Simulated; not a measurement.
# Ca2Sn2Si2O10, PBE: a self-consistent calculation at fixed positions

Program: an electronic-structure code (development build), plane waves with its own PAW datasets. The cell is disordered. It was generated, and needn't be a real material.

## Input

Lengths are in Å, energies in eV and positions fractional. Keys for the starting density, mixing and convergence are left out.

```yaml
crystal:
  lattice:
    - [5.131056, 0.643378, -0.630669]
    - [-0.603081, 6.260735, 1.704962]
    - [1.84253, 0.137825, 5.93174]
  atoms:
    - { symbol: Ca, position: [0.125827, 0.945084, 0.124773] }
    - { symbol: Ca, position: [0.361806, 0.329866, 0.687778] }
    - { symbol: Sn, position: [0.485837, 0.625617, 0.974214] }
    - { symbol: Sn, position: [0.736656, 0.715715, 0.526879] }
    - { symbol: Si, position: [0.419465, 0.251238, 0.250739] }
    - { symbol: Si, position: [0.819243, 0.098069, 0.780457] }
    - { symbol: O, position: [0.735388, 0.077421, 0.365593] }
    - { symbol: O, position: [0.935501, 0.383322, 0.522187] }
    - { symbol: O, position: [0.224173, 0.951752, 0.679439] }
    - { symbol: O, position: [0.864594, 0.477181, 0.831732] }
    - { symbol: O, position: [0.940977, 0.7681, 0.815326] }
    - { symbol: O, position: [0.043, 0.137262, 0.44728] }
    - { symbol: O, position: [0.182895, 0.748782, 0.52755] }
    - { symbol: O, position: [0.214367, 0.53743, 0.326126] }
    - { symbol: O, position: [0.804464, 0.242466, 0.069357] }
    - { symbol: O, position: [0.869917, 0.61072, 0.113943] }
kpoints:
  mp_grid: { grid: [4, 3, 3], shift: [0.5, 0.0, 0.0] }
magnetization:
  spin_polarized: false
scf:
  occupations: { method: fermi_dirac }
  lower_state_search: "off"
hamiltonian:
  pseudopotentials: { kind: paw }
  xc: pbe
basis:
  ecutwfc: 420
```

## Result

- Free energy: -22599.8137 eV per cell, -1412.4884 eV per atom (its zero depends on the PAW datasets)
- Energy extrapolated to zero smearing: -22599.6615 eV per cell
- Valence electrons: 116
- k-points at the start of the run: 18
- Spin: not polarised

Electrons near each atom are the smooth valence density's integral over a sphere (radii in Å: Ca 1.40, Sn 1.40, Si 1.40, O 0.95). The spheres may overlap, only waves up to 11 Å⁻¹ are summed, and the values aren't ionic charges.

| Atom | Electrons |
|---|---|
| Ca 1 | 8.55 |
| Ca 2 | 8.52 |
| Sn 3 | 12.32 |
| Sn 4 | 12.22 |
| Si 5 | 3.26 |
| Si 6 | 3.17 |
| O 7 | 5.49 |
| O 8 | 5.44 |
| O 9 | 5.42 |
| O 10 | 5.47 |
| O 11 | 5.47 |
| O 12 | 5.49 |
| O 13 | 5.41 |
| O 14 | 5.45 |
| O 15 | 5.46 |
| O 16 | 5.41 |

Long-wave Fourier components of the smooth valence density, as its integral over the cell times exp(-iG·r), in electrons:

| h k l | d, Å | Re | Im |
|---|---|---|---|
| 0 1 0 | 6.312 | -9.54 | 11.9 |
| 0 0 1 | 5.921 | -7.42 | 5.32 |
| 1 0 0 | 5.119 | 15.2 | 5.21 |
| 0 1 1 | 4.979 | -10.2 | -2.41 |
| 1 0 1 | 4.286 | -7.34 | -0.67 |
| 1 -1 0 | 4.077 | 9.04 | -5.70 |
| 1 1 0 | 3.882 | 7.00 | -6.66 |
| 0 1 -1 | 3.866 | -1.74 | 7.99 |
| 1 1 1 | 3.798 | 17.1 | -12.6 |
| 1 0 -1 | 3.559 | -8.29 | 6.29 |
| 1 -1 -1 | 3.378 | -10.3 | -11.6 |
| 1 -1 1 | 3.339 | 8.96 | 1.46 |
| 0 2 0 | 3.156 | -5.17 | -10.3 |
| 0 2 1 | 3.126 | -4.59 | -12.0 |

This state isn't known to be the ground state.
